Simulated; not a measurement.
# PtF6Zn, PBE: a self-consistent calculation at fixed positions

Program: an electronic-structure code (development build), plane waves with its own PAW datasets. The cell is a slab in vacuum. It was generated, and needn't be a real material.

## Input

Lengths are in Å, energies in eV and positions fractional. Keys for the starting density, mixing and convergence are left out.

```yaml
crystal:
  lattice:
    - [4.984575, 0.0, 0.0]
    - [0.725919, -7.511133, 0.0]
    - [0.0, 0.0, 20.6572226]
  atoms:
    - { symbol: Pt, position: [0.895976, 0.096705, 0.45866263] }
    - { symbol: F, position: [0.190442, 0.551349, 0.50411964] }
    - { symbol: F, position: [0.785871, 0.328751, 0.46127826] }
    - { symbol: F, position: [0.681225, 0.633135, 0.54133737] }
    - { symbol: F, position: [0.079096, 0.1373, 0.53555043] }
    - { symbol: F, position: [0.062372, 0.846323, 0.46601313] }
    - { symbol: F, position: [0.611975, 0.021501, 0.51234838] }
    - { symbol: Zn, position: [0.900351, 0.600311, 0.46278956] }
kpoints:
  mp_grid: { grid: [4, 3, 1], shift: [0.5, 0.0, 0.0] }
magnetization:
  spin_polarized: false
scf:
  occupations: { method: fermi_dirac }
hamiltonian:
  pseudopotentials: { kind: paw }
  xc: pbe
basis:
  ecutwfc: 420
efield:
  axis: 3
  dipole_correction: true
```

## Result

- Free energy: -20681.6252 eV per cell, -2585.2031 eV per atom (its zero depends on the PAW datasets)
- Energy extrapolated to zero smearing: -20681.5213 eV per cell
- Valence electrons: 72
- k-points at the start of the run: 6
- Spin: not polarised

Electrons near each atom are the smooth valence density's integral over a sphere (radii in Å: Pt 1.40, F 0.96, Zn 1.40). The spheres may overlap, only waves up to 11 Å⁻¹ are summed, and the values aren't ionic charges.

| Atom | Electrons |
|---|---|
| Pt 1 | 17.49 |
| F 2 | 6.69 |
| F 3 | 6.80 |
| F 4 | 6.52 |
| F 5 | 6.61 |
| F 6 | 6.67 |
| F 7 | 6.58 |
| Zn 8 | 11.90 |

Long-wave Fourier components of the smooth valence density, as its integral over the cell times exp(-iG·r), in electrons:

| h k l | d, Å | Re | Im |
|---|---|---|---|
| 0 0 1 | 20.657 | -69.7 | -6.11 |
| 0 0 2 | 10.329 | 63.3 | 11.5 |
| 0 1 0 | 7.511 | 5.03 | -1.87 |
| 0 1 1 | 7.059 | -6.04 | 0.43 |
| 0 1 -1 | 7.059 | -3.51 | 2.94 |
| 0 0 3 | 6.886 | -53.4 | -15.4 |
| 0 1 2 | 6.075 | 6.37 | 1.07 |
| 0 1 -2 | 6.075 | 1.78 | -3.42 |
| 0 0 4 | 5.164 | 41.4 | 17.7 |
| 0 1 3 | 5.076 | -5.96 | -2.33 |
| 0 1 -3 | 5.076 | -0.16 | 3.22 |
| 1 0 0 | 4.962 | 27.3 | 19.2 |
| 1 0 1 | 4.824 | -22.7 | -24.5 |
| 1 0 -1 | 4.824 | -29.7 | -12.2 |

This state isn't known to be the ground state.
